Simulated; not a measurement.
# SrZrO3K2P2Cu2, PBE: a self-consistent calculation at fixed positions

Program: an electronic-structure code (development build), plane waves with its own PAW datasets. The cell is a stack of two films. It was generated, and needn't be a real material.

## Input

Lengths are in Å, energies in eV and positions fractional. Keys for the starting density, mixing and convergence are left out.

```yaml
crystal:
  lattice:
    - [4.147953, 0.00262, 0.053977]
    - [0.00262, 4.015471, -0.024028]
    - [0.162066, -0.072143, 12.449861]
  atoms:
    - { symbol: Sr, position: [0.302574, 0.891507, 0.236043] }
    - { symbol: Zr, position: [0.810355, 0.365975, 0.080433] }
    - { symbol: O, position: [0.83184, 0.363853, 0.227209] }
    - { symbol: O, position: [0.317522, 0.393992, 0.07319] }
    - { symbol: O, position: [0.810415, 0.873002, 0.07541] }
    - { symbol: K, position: [0.743069, 0.413216, 0.796479] }
    - { symbol: K, position: [0.26899, 0.929029, 0.610764] }
    - { symbol: P, position: [0.748475, 0.447667, 0.498313] }
    - { symbol: P, position: [0.262271, 0.921702, 0.901487] }
    - { symbol: Cu, position: [0.750664, 0.911345, 0.390117] }
    - { symbol: Cu, position: [0.272592, 0.419005, 0.388301] }
kpoints:
  mp_grid: { grid: [4, 5, 2], shift: [0.5, 0.0, 0.5] }
magnetization:
  spin_polarized: false
scf:
  occupations: { method: fermi_dirac }
  lower_state_search: "off"
hamiltonian:
  pseudopotentials: { kind: paw }
  xc: pbe
basis:
  ecutwfc: 420
```

## Result

- Free energy: -27270.1353 eV per cell, -2479.1032 eV per atom (its zero depends on the PAW datasets)
- Energy extrapolated to zero smearing: -27270.0171 eV per cell
- Valence electrons: 106
- k-points at the start of the run: 20
- Spin: not polarised

Electrons near each atom are the smooth valence density's integral over a sphere (radii in Å: Sr 1.40, Zr 1.40, O 0.95, K 1.40, P 1.39, Cu 1.40). The spheres may overlap, only waves up to 11 Å⁻¹ are summed, and the values aren't ionic charges.

| Atom | Electrons |
|---|---|
| Sr 1 | 8.12 |
| Zr 2 | 10.96 |
| O 3 | 5.71 |
| O 4 | 5.69 |
| O 5 | 5.76 |
| K 6 | 7.90 |
| K 7 | 7.88 |
| P 8 | 4.51 |
| P 9 | 3.99 |
| Cu 10 | 18.44 |
| Cu 11 | 18.39 |

Long-wave Fourier components of the smooth valence density, as its integral over the cell times exp(-iG·r), in electrons:

| h k l | d, Å | Re | Im |
|---|---|---|---|
| 0 0 1 | 12.446 | -11.3 | -33.6 |
| 0 0 2 | 6.223 | 5.47 | 15.0 |
| 0 0 3 | 4.149 | 8.58 | -31.7 |
| 1 0 0 | 4.147 | -0.35 | 6.22 |
| 0 1 0 | 4.015 | -4.51 | -4.68 |
| 1 0 1 | 3.965 | 6.43 | 6.21 |
| 1 0 -1 | 3.904 | 2.52 | 8.71 |
| 0 1 -1 | 3.835 | -4.17 | -7.84 |
| 0 1 1 | 3.808 | -7.34 | -4.53 |
| 1 0 2 | 3.493 | -0.50 | -3.59 |
| 1 0 -2 | 3.410 | 0.91 | 4.55 |
| 0 1 -2 | 3.392 | 1.79 | 2.48 |
| 0 1 2 | 3.356 | -1.92 | -1.32 |
| 0 0 4 | 3.111 | -27.2 | -5.53 |

This state isn't known to be the ground state.
